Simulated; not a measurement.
# BiO4ISm, r2SCAN: a self-consistent calculation at fixed positions

Program: an electronic-structure code (development build), plane waves with its own PAW datasets. The cell is a crystal's, with a point defect. It was generated, and needn't be a real material.

## Input

Lengths are in Å, energies in eV and positions fractional. Keys for the starting density, mixing and convergence are left out.

```yaml
crystal:
  lattice:
    - [3.964457, 0.002977, 0.00083]
    - [0.002977, 3.972548, -0.001898]
    - [0.002023, -0.004624, 9.666999]
  atoms:
    - { symbol: Bi, position: [0.447664, 0.466656, 0.721678] }
    - { symbol: O, position: [0.541038, 0.971926, 0.866765] }
    - { symbol: O, position: [0.018814, 0.501922, 0.858203] }
    - { symbol: O, position: [0.470206, 0.012951, 0.159016] }
    - { symbol: O, position: [0.969131, 0.565635, 0.157819] }
    - { symbol: I, position: [0.986619, 0.007466, 0.50377] }
    - { symbol: Sm, position: [0.983825, 0.995535, 0.993327] }
kpoints:
  mp_grid: { grid: [5, 5, 2], shift: [0.0, 0.5, 0.0] }
magnetization:
  spin_polarized: false
scf:
  occupations: { method: fermi_dirac }
  lower_state_search: standard
hamiltonian:
  pseudopotentials: { kind: paw }
  xc: r2scan
basis:
  ecutwfc: 500
```

## Result

- Free energy: -30463.4059 eV per cell, -4351.9151 eV per atom (its zero depends on the PAW datasets)
- Energy extrapolated to zero smearing: -30463.2274 eV per cell
- Valence electrons: 72
- k-points at the start of the run: 26
- Spin: not polarised

Electrons near each atom are the smooth valence density's integral over a sphere (radii in Å: Bi 1.40, O 0.95, I 1.40, Sm 1.40). The spheres may overlap, only waves up to 11 Å⁻¹ are summed, and the values aren't ionic charges.

| Atom | Electrons |
|---|---|
| Bi 1 | 12.54 |
| O 2 | 5.65 |
| O 3 | 5.67 |
| O 4 | 5.27 |
| O 5 | 5.29 |
| I 6 | 15.01 |
| Sm 7 | 13.61 |

Long-wave Fourier components of the smooth valence density, as its integral over the cell times exp(-iG·r), in electrons:

| h k l | d, Å | Re | Im |
|---|---|---|---|
| 0 0 1 | 9.667 | 10.3 | 13.5 |
| 0 0 2 | 4.833 | 8.86 | -2.59 |
| 0 1 0 | 3.973 | 13.7 | 0.28 |
| 1 0 0 | 3.965 | 13.7 | -0.31 |
| 0 1 -1 | 3.676 | -2.15 | 11.5 |
| 0 1 1 | 3.673 | 2.91 | -6.09 |
| 1 0 1 | 3.668 | 2.25 | -6.53 |
| 1 0 -1 | 3.667 | -2.50 | 8.67 |
| 0 0 3 | 3.222 | -14.3 | -1.58 |
| 0 1 -2 | 3.071 | 26.8 | -2.00 |
| 0 1 2 | 3.068 | 26.4 | 3.32 |
| 1 0 2 | 3.066 | 24.0 | 6.98 |
| 1 0 -2 | 3.065 | 27.0 | 1.18 |
| 1 1 0 | 2.808 | 6.84 | 6.51 |

This state isn't known to be the ground state.
